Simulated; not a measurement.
# Os3Sc3Ga9, r2SCAN: a self-consistent calculation at fixed positions

Program: an electronic-structure code (development build), plane waves with its own PAW datasets. The cell is a known structure type with other elements put in, then strained and with its atoms displaced. It was generated, and needn't be a real material.

## Input

Lengths are in Å, energies in eV and positions fractional. Keys for the starting density, mixing and convergence are left out.

```yaml
crystal:
  lattice:
    - [6.220952, 0.03204, -0.022548]
    - [0.03204, 6.028678, -0.011426]
    - [-0.022548, -0.011426, 6.338603]
  atoms:
    - { symbol: Os, position: [0.998235, 0.51072, 0.509401] }
    - { symbol: Os, position: [0.498186, 0.988523, 0.498823] }
    - { symbol: Os, position: [0.491226, 0.50995, 0.008115] }
    - { symbol: Sc, position: [0.504298, 0.010718, 0.995952] }
    - { symbol: Sc, position: [0.007723, 0.506031, 0.996984] }
    - { symbol: Sc, position: [0.998032, 0.99888, 0.505769] }
    - { symbol: Ga, position: [0.995283, 0.993816, 0.993319] }
    - { symbol: Ga, position: [0.293373, 0.286069, 0.284615] }
    - { symbol: Ga, position: [0.709408, 0.28945, 0.286118] }
    - { symbol: Ga, position: [0.705886, 0.720044, 0.293405] }
    - { symbol: Ga, position: [0.291675, 0.707552, 0.289022] }
    - { symbol: Ga, position: [0.282629, 0.720827, 0.717554] }
    - { symbol: Ga, position: [0.706915, 0.710528, 0.698007] }
    - { symbol: Ga, position: [0.708863, 0.296464, 0.704276] }
    - { symbol: Ga, position: [0.286673, 0.288983, 0.714673] }
kpoints:
  mp_grid: { grid: [3, 3, 3], shift: [0.5, 0.5, 0.0] }
magnetization:
  spin_polarized: false
scf:
  occupations: { method: fermi_dirac, width: 0.018 }
  lower_state_search: "off"
hamiltonian:
  pseudopotentials: { kind: paw }
  xc: r2scan
basis:
  ecutwfc: 500
```

## Result

- Free energy: -74734.1562 eV per cell, -4982.2771 eV per atom (its zero depends on the PAW datasets)
- Energy extrapolated to zero smearing: -74734.1556 eV per cell
- Valence electrons: 198
- k-points at the start of the run: 14
- Spin: not polarised

Electrons near each atom are the smooth valence density's integral over a sphere (radii in Å: Os 1.40, Sc 1.40, Ga 1.40). The spheres may overlap, only waves up to 11 Å⁻¹ are summed, and the values aren't ionic charges.

| Atom | Electrons |
|---|---|
| Os 1 | 15.20 |
| Os 2 | 15.25 |
| Os 3 | 15.20 |
| Sc 4 | 9.58 |
| Sc 5 | 9.54 |
| Sc 6 | 9.58 |
| Ga 7 | 11.97 |
| Ga 8 | 12.43 |
| Ga 9 | 12.41 |
| Ga 10 | 12.58 |
| Ga 11 | 12.55 |
| Ga 12 | 12.52 |
| Ga 13 | 12.59 |
| Ga 14 | 12.44 |
| Ga 15 | 12.43 |

Long-wave Fourier components of the smooth valence density, as its integral over the cell times exp(-iG·r), in electrons:

| h k l | d, Å | Re | Im |
|---|---|---|---|
| 0 0 1 | 6.338 | -16.1 | 1.00 |
| 1 0 0 | 6.221 | -16.4 | -0.78 |
| 0 1 0 | 6.028 | -14.7 | 3.40 |
| 1 0 -1 | 4.456 | -4.98 | -6.13 |
| 1 0 1 | 4.424 | -3.76 | 0.42 |
| 0 1 -1 | 4.376 | -4.35 | -2.18 |
| 0 1 1 | 4.360 | -5.01 | -1.57 |
| 1 1 0 | 4.352 | -4.55 | 1.40 |
| 1 -1 0 | 4.307 | -4.53 | 0.49 |
| 1 1 -1 | 3.600 | 19.0 | 3.53 |
| 1 1 1 | 3.575 | 21.2 | 2.41 |
| 1 -1 -1 | 3.566 | 16.8 | 2.64 |
| 1 -1 1 | 3.558 | 20.1 | 0.23 |
| 0 0 2 | 3.169 | -7.59 | -2.31 |

This state isn't known to be the ground state.
